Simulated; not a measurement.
# Zn2Ge2Li4, r2SCAN: a self-consistent calculation at fixed positions

Program: an electronic-structure code (development build), plane waves with its own PAW datasets. The cell is strained, with displaced atoms. It was generated, and needn't be a real material.

## Input

Lengths are in Å, energies in eV and positions fractional. Keys for the starting density, mixing and convergence are left out.

```yaml
crystal:
  lattice:
    - [-3.022959, -0.131592, 3.104274]
    - [3.088552, 0.037555, 3.169868]
    - [0.169146, 6.08059, -0.094037]
  atoms:
    - { symbol: Zn, position: [0.957015, 0.538864, 0.747685] }
    - { symbol: Zn, position: [0.509882, 0.970992, 0.277518] }
    - { symbol: Ge, position: [0.012538, 0.020873, 0.489635] }
    - { symbol: Ge, position: [0.47843, 0.546713, 0.001259] }
    - { symbol: Li, position: [0.984477, 0.989745, 0.962402] }
    - { symbol: Li, position: [0.518398, 0.553612, 0.503985] }
    - { symbol: Li, position: [0.973905, 0.506149, 0.278952] }
    - { symbol: Li, position: [0.518494, 0.98755, 0.746987] }
kpoints:
  mp_grid: { grid: [4, 4, 3], shift: [0.5, 0.0, 0.0] }
magnetization:
  spin_polarized: false
scf:
  occupations: { method: gaussian, width: 0.0818 }
  lower_state_search: "off"
hamiltonian:
  pseudopotentials: { kind: paw }
  xc: r2scan
basis:
  ecutwfc: 500
```

## Result

- Free energy: -16079.6476 eV per cell, -2009.9560 eV per atom (its zero depends on the PAW datasets)
- Energy extrapolated to zero smearing: -16079.6473 eV per cell
- Valence electrons: 64
- k-points at the start of the run: 24
- Spin: not polarised

Electrons near each atom are the smooth valence density's integral over a sphere (radii in Å: Zn 1.40, Ge 1.40, Li 1.40). The spheres may overlap, only waves up to 11 Å⁻¹ are summed, and the values aren't ionic charges.

| Atom | Electrons |
|---|---|
| Zn 1 | 11.38 |
| Zn 2 | 11.40 |
| Ge 3 | 13.13 |
| Ge 4 | 13.04 |
| Li 5 | 2.73 |
| Li 6 | 2.90 |
| Li 7 | 2.89 |
| Li 8 | 2.92 |

Long-wave Fourier components of the smooth valence density, as the integral over the cell of the density times exp(-iG·r), in electrons:

| h k l | d, Å | Re | Im |
|---|---|---|---|
| 0 0 1 | 6.071 | -2.54 | -0.05 |
| 0 1 0 | 4.424 | 0.63 | 7.28 |
| 1 0 0 | 4.325 | -0.29 | 1.94 |
| 1 0 -1 | 3.630 | -14.4 | -14.8 |
| 0 1 1 | 3.607 | -19.0 | -10.5 |
| 0 1 -1 | 3.544 | -17.2 | 17.6 |
| 1 0 1 | 3.425 | -17.7 | 12.7 |
| 1 1 0 | 3.135 | 2.13 | -5.66 |
| 1 -1 0 | 3.052 | 3.04 | 2.92 |
| 0 0 2 | 3.036 | 2.87 | 5.14 |
| 1 1 -1 | 2.822 | 3.31 | 2.23 |
| 1 -1 -1 | 2.790 | -4.30 | 2.34 |
| 1 1 1 | 2.751 | 0.84 | 1.31 |
| 1 -1 1 | 2.667 | 6.09 | 3.15 |

This state isn't known to be the ground state.
